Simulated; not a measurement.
# CoBaHo2O5, r2SCAN: a self-consistent calculation at fixed positions

Program: an electronic-structure code (development build), plane waves with its own PAW datasets. The cell is a known structure type with other elements put in, at an estimated volume. It was generated, and needn't be a real material.

## Input

Lengths are in Å, energies in eV and positions fractional. Keys for the starting density, mixing and convergence are left out.

```yaml
crystal:
  lattice:
    - [0.0, 5.839464, 0.0]
    - [3.80874, 0.0, 0.0]
    - [1.90437, 2.919732, -5.742307]
  atoms:
    - { symbol: Co, position: [0.5, 0.5, 0.0] }
    - { symbol: Ba, position: [0.0, 0.0, 0.0] }
    - { symbol: Ho, position: [0.7028, 0.2028, 0.5944] }
    - { symbol: Ho, position: [0.2972, 0.7972, 0.4056] }
    - { symbol: O, position: [0.086, 0.325, 0.35] }
    - { symbol: O, position: [0.564, 0.325, 0.35] }
    - { symbol: O, position: [0.914, 0.675, 0.65] }
    - { symbol: O, position: [0.436, 0.675, 0.65] }
    - { symbol: O, position: [0.5, 0.0, 0.0] }
kpoints:
  mp_grid: { grid: [4, 5, 3], shift: [0.0, 0.5, 0.5] }
magnetization:
  spin_polarized: false
scf:
  occupations: { method: gaussian, width: 0.0651 }
  lower_state_search: standard
hamiltonian:
  pseudopotentials: { kind: paw }
  xc: r2scan
basis:
  ecutwfc: 500
```

## Result

- Free energy: -36603.9229 eV per cell, -4067.1025 eV per atom (its zero depends on the PAW datasets)
- Energy extrapolated to zero smearing: -36603.8956 eV per cell
- Valence electrons: 99
- k-points at the start of the run: 31
- Spin: not polarised

Electrons near each atom are the smooth valence density's integral over a sphere (radii in Å: Co 1.39, Ba 1.40, Ho 1.40, O 0.95). The spheres may overlap, only waves up to 11 Å⁻¹ are summed, and the values aren't ionic charges.

| Atom | Electrons |
|---|---|
| Co 1 | 16.69 |
| Ba 2 | 7.30 |
| Ho 3 | 19.23 |
| Ho 4 | 19.23 |
| O 5 | 5.69 |
| O 6 | 5.69 |
| O 7 | 5.69 |
| O 8 | 5.69 |
| O 9 | 5.79 |

Long-wave Fourier components of the smooth valence density, as its integral over the cell times exp(-iG·r), in electrons:

| h k l | d, Å | Re | Im |
|---|---|---|---|
| 0 0 1 | 5.742 | -15.3 | 0.00 |
| 1 0 0 | 5.205 | -25.1 | 0.00 |
| 1 0 1 | 5.205 | -25.1 | 0.00 |
| 0 1 0 | 3.615 | -4.38 | 0.00 |
| 0 1 1 | 3.615 | -4.38 | 0.00 |
| 1 0 2 | 3.202 | 9.36 | 0.00 |
| 1 0 -1 | 3.202 | 9.36 | 0.00 |
| 1 1 1 | 3.190 | -15.0 | 0.00 |
| 1 -1 0 | 3.190 | -15.0 | 0.00 |
| 2 0 1 | 2.920 | 28.7 | 0.00 |
| 0 0 2 | 2.871 | 24.1 | 0.00 |
| 1 1 0 | 2.789 | 31.3 | 0.00 |
| 1 1 2 | 2.789 | 31.3 | 0.00 |
| 1 -1 1 | 2.789 | 31.3 | 0.00 |

This state isn't known to be the ground state.
